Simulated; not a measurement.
# YP4O8, r2SCAN: a self-consistent calculation at fixed positions

Program: an electronic-structure code (development build), plane waves with its own PAW datasets. The cell is a known structure type with other elements put in, at an estimated volume. It was generated, and needn't be a real material.

## Input

Lengths are in Å, energies in eV and positions fractional. Keys for the starting density, mixing and convergence are left out.

```yaml
crystal:
  lattice:
    - [0.0, 0.0, 3.157467]
    - [5.03715, -5.03715, 1.578733]
    - [5.03715, 5.03715, -1.578733]
  atoms:
    - { symbol: "Y", position: [0.5, 0.0, 0.0] }
    - { symbol: P, position: [0.1664, 0.18473, 0.51753] }
    - { symbol: P, position: [0.35113, 0.48247, 0.18472] }
    - { symbol: P, position: [0.8336, 0.81527, 0.48247] }
    - { symbol: P, position: [0.64887, 0.51753, 0.81528] }
    - { symbol: O, position: [0.5451, 0.2951, 0.3853] }
    - { symbol: O, position: [0.8402, 0.6147, 0.2951] }
    - { symbol: O, position: [0.4549, 0.7049, 0.6147] }
    - { symbol: O, position: [0.1598, 0.3853, 0.7049] }
    - { symbol: O, position: [0.7968, 0.0516, 0.6452] }
    - { symbol: O, position: [0.8484, 0.3548, 0.0516] }
    - { symbol: O, position: [0.2032, 0.9484, 0.3548] }
    - { symbol: O, position: [0.1516, 0.6452, 0.9484] }
kpoints:
  mp_grid: { grid: [6, 3, 3], shift: [0.0, 0.0, 0.0] }
magnetization:
  spin_polarized: false
scf:
  occupations: { method: fermi_dirac }
  lower_state_search: "off"
hamiltonian:
  pseudopotentials: { kind: paw }
  xc: r2scan
basis:
  ecutwfc: 500
```

## Result

- Free energy: -11434.5876 eV per cell, -879.5837 eV per atom (its zero depends on the PAW datasets)
- Energy extrapolated to zero smearing: -11434.5046 eV per cell
- Valence electrons: 79
- k-points at the start of the run: 28
- Spin: not polarised

Electrons near each atom are the smooth valence density's integral over a sphere (radii in Å: Y 1.40, P 1.39, O 0.95). The spheres may overlap, only waves up to 11 Å⁻¹ are summed, and the values aren't ionic charges.

| Atom | Electrons |
|---|---|
| Y 1 | 8.67 |
| P 2 | 4.82 |
| P 3 | 4.82 |
| P 4 | 4.82 |
| P 5 | 4.82 |
| O 6 | 5.66 |
| O 7 | 5.66 |
| O 8 | 5.66 |
| O 9 | 5.66 |
| O 10 | 5.64 |
| O 11 | 5.64 |
| O 12 | 5.64 |
| O 13 | 5.64 |

Long-wave Fourier components of the smooth valence density, as its integral over the cell times exp(-iG·r), in electrons:

| h k l | d, Å | Re | Im |
|---|---|---|---|
| 0 1 0 | 7.124 | -3.56 | 0.00 |
| 0 0 1 | 7.124 | -3.56 | 0.00 |
| 0 1 1 | 5.037 | -5.21 | 0.00 |
| 0 1 -1 | 5.037 | -5.21 | 0.00 |
| 0 2 0 | 3.562 | 5.88 | 0.00 |
| 0 0 2 | 3.562 | 5.88 | 0.00 |
| 0 1 2 | 3.186 | 5.43 | 0.00 |
| 0 2 1 | 3.186 | 10.8 | 0.00 |
| 0 2 -1 | 3.186 | 5.43 | 0.00 |
| 0 1 -2 | 3.186 | 10.8 | 0.00 |
| 1 0 0 | 3.013 | -1.19 | 0.00 |
| 1 0 -1 | 3.013 | -1.19 | 0.00 |
| 1 1 0 | 3.013 | -1.19 | 0.00 |
| 1 1 -1 | 3.013 | -1.19 | 0.00 |

This state isn't known to be the ground state.
